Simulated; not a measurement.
# As2Li2Fe2, PBE with spin-orbit coupling: a self-consistent calculation at fixed positions

Program: an electronic-structure code (development build), plane waves with its own PAW datasets. The cell is a crystal's, with a point defect. It was generated, and needn't be a real material.

## Input

Lengths are in Å, energies in eV and positions fractional. Keys for the starting density, mixing and convergence are left out.

```yaml
crystal:
  lattice:
    - [3.687304, -0.078595, -0.036216]
    - [-0.078595, 3.645686, 0.026462]
    - [-0.060701, 0.044353, 6.319708]
  atoms:
    - { symbol: As, position: [0.218607, 0.271836, 0.237125] }
    - { symbol: Li, position: [0.725941, 0.711527, 0.777693] }
    - { symbol: Fe, position: [0.709996, 0.290548, 0.047798], spin: 4, spin_axis: [-0.0096, 0.00702, 0.99993] }
    - { symbol: Fe, position: [0.280813, 0.743321, 0.999911], spin: -4, spin_axis: [-0.0096, 0.00702, 0.99993] }
    - { symbol: As, position: [0.247238, 0.26511, 0.629406] }
    - { symbol: Li, position: [0.761292, 0.720423, 0.305946] }
kpoints:
  mp_grid: { grid: [5, 5, 3], shift: [0.5, 0.5, 0.0] }
magnetization:
  noncollinear: true
  spin_orbit: true
scf:
  occupations: { method: fermi_dirac }
hamiltonian:
  pseudopotentials: { kind: paw_fr }
  xc: pbe
basis:
  ecutwfc: 420
```

## Result

- Free energy: -19082.3650 eV per cell, -3180.3942 eV per atom (its zero depends on the PAW datasets)
- Energy extrapolated to zero smearing: -19082.2889 eV per cell
- Valence electrons: 68
- k-points at the start of the run: 75
- Spin: spinor wavefunctions
- Total spin moment of the cell: about (-0.2, -0.2, -3.7) μB

Electrons near each atom are the smooth valence density's integral over a sphere (radii in Å: As 1.40, Li 1.40, Fe 1.40). The spheres may overlap, only waves up to 11 Å⁻¹ are summed, and the values aren't ionic charges. The spin moments are the program's own, under a smooth weight round each atom that overlaps its neighbours', so an atom can show some of a neighbour's spin and they needn't add up to the total.

| Atom | Electrons | Spin moment (x, y, z), μB |
|---|---|---|
| As 1 | 14.75 | 0.00, 0.00, -0.04 |
| Li 2 | 3.33 | 0.00, 0.00, -0.04 |
| Fe 3 | 16.22 | -0.08, -0.07, -1.53 |
| Fe 4 | 15.88 | -0.11, -0.09, -2.02 |
| As 5 | 13.92 | 0.00, 0.00, -0.03 |
| Li 6 | 3.17 | 0.00, 0.00, -0.01 |

Long-wave Fourier components of the smooth valence density, as the integral over the cell of the density times exp(-iG·r), in electrons:

| h k l | d, Å | Re | Im |
|---|---|---|---|
| 0 0 1 | 6.318 | 20.2 | -7.85 |
| 1 0 0 | 3.684 | -3.39 | -18.3 |
| 0 1 0 | 3.643 | -7.27 | -17.9 |
| 1 0 -1 | 3.209 | -5.93 | 6.94 |
| 0 1 1 | 3.175 | -9.03 | 8.40 |
| 0 0 2 | 3.159 | 7.30 | -17.0 |
| 1 0 1 | 3.157 | -4.45 | 3.98 |
| 0 1 -1 | 3.138 | 3.42 | 5.41 |
| 1 -1 0 | 2.647 | 1.67 | 0.78 |
| 1 1 0 | 2.537 | -0.51 | -2.29 |
| 1 -1 -1 | 2.463 | -24.0 | -3.44 |
| 1 -1 1 | 2.422 | -22.8 | -1.75 |
| 1 0 -2 | 2.421 | 0.56 | 3.14 |
| 0 1 2 | 2.403 | -17.5 | 10.1 |

This state isn't known to be the ground state.
